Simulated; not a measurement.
# C2Hf, r2SCAN: a self-consistent calculation at fixed positions

Program: an electronic-structure code (development build), plane waves with its own PAW datasets. The cell is a known structure type with other elements put in, at an estimated volume. It was generated, and needn't be a real material.

## Input

Lengths are in Å, energies in eV and positions fractional. Keys for the starting density, mixing and convergence are left out.

```yaml
crystal:
  lattice:
    - [-1.762875, 1.762875, 2.210436]
    - [1.762875, -1.762875, 2.210436]
    - [1.762875, 1.762875, -2.210436]
  atoms:
    - { symbol: C, position: [0.75, 0.25, 0.5] }
    - { symbol: C, position: [0.25, 0.75, 0.5] }
    - { symbol: Hf, position: [0.0, 0.0, 0.0] }
kpoints:
  mp_grid: { grid: [6, 6, 7], shift: [0.5, 0.5, 0.5] }
magnetization:
  spin_polarized: false
scf:
  occupations: { method: fermi_dirac }
  lower_state_search: "off"
hamiltonian:
  pseudopotentials: { kind: paw }
  xc: r2scan
basis:
  ecutwfc: 500
```

## Result

- Free energy: -16230.8452 eV per cell, -5410.2817 eV per atom (its zero depends on the PAW datasets)
- Energy extrapolated to zero smearing: -16230.8335 eV per cell
- Valence electrons: 34
- k-points at the start of the run: 75
- Spin: not polarised

Electrons near each atom are the smooth valence density's integral over a sphere (radii in Å: C 1.06, Hf 1.40). The spheres may overlap, only waves up to 11 Å⁻¹ are summed, and the values aren't ionic charges.

| Atom | Electrons |
|---|---|
| C 1 | 4.05 |
| C 2 | 4.05 |
| Hf 3 | 25.47 |

Long-wave Fourier components of the smooth valence density, as its integral over the cell times exp(-iG·r), in electrons:

| h k l | d, Å | Re | Im |
|---|---|---|---|
| 0 1 -1 | 2.756 | 16.5 | 0.00 |
| 1 0 0 | 2.756 | 16.5 | 0.00 |
| 0 1 0 | 2.756 | 16.5 | 0.00 |
| 1 0 -1 | 2.756 | 16.5 | 0.00 |
| 0 0 1 | 2.493 | 11.5 | 0.00 |
| 1 -1 0 | 2.493 | 11.5 | 0.00 |
| 1 1 -1 | 2.210 | 10.4 | 0.00 |
| 1 -1 1 | 1.763 | 11.9 | 0.00 |
| 1 -1 -1 | 1.763 | 11.9 | 0.00 |
| 0 2 -1 | 1.654 | 10.8 | 0.00 |
| 2 0 -1 | 1.654 | 10.8 | 0.00 |
| 1 1 0 | 1.654 | 10.8 | 0.00 |
| 1 1 -2 | 1.654 | 10.8 | 0.00 |
| 1 -2 1 | 1.485 | 7.65 | 0.00 |

This state isn't known to be the ground state.
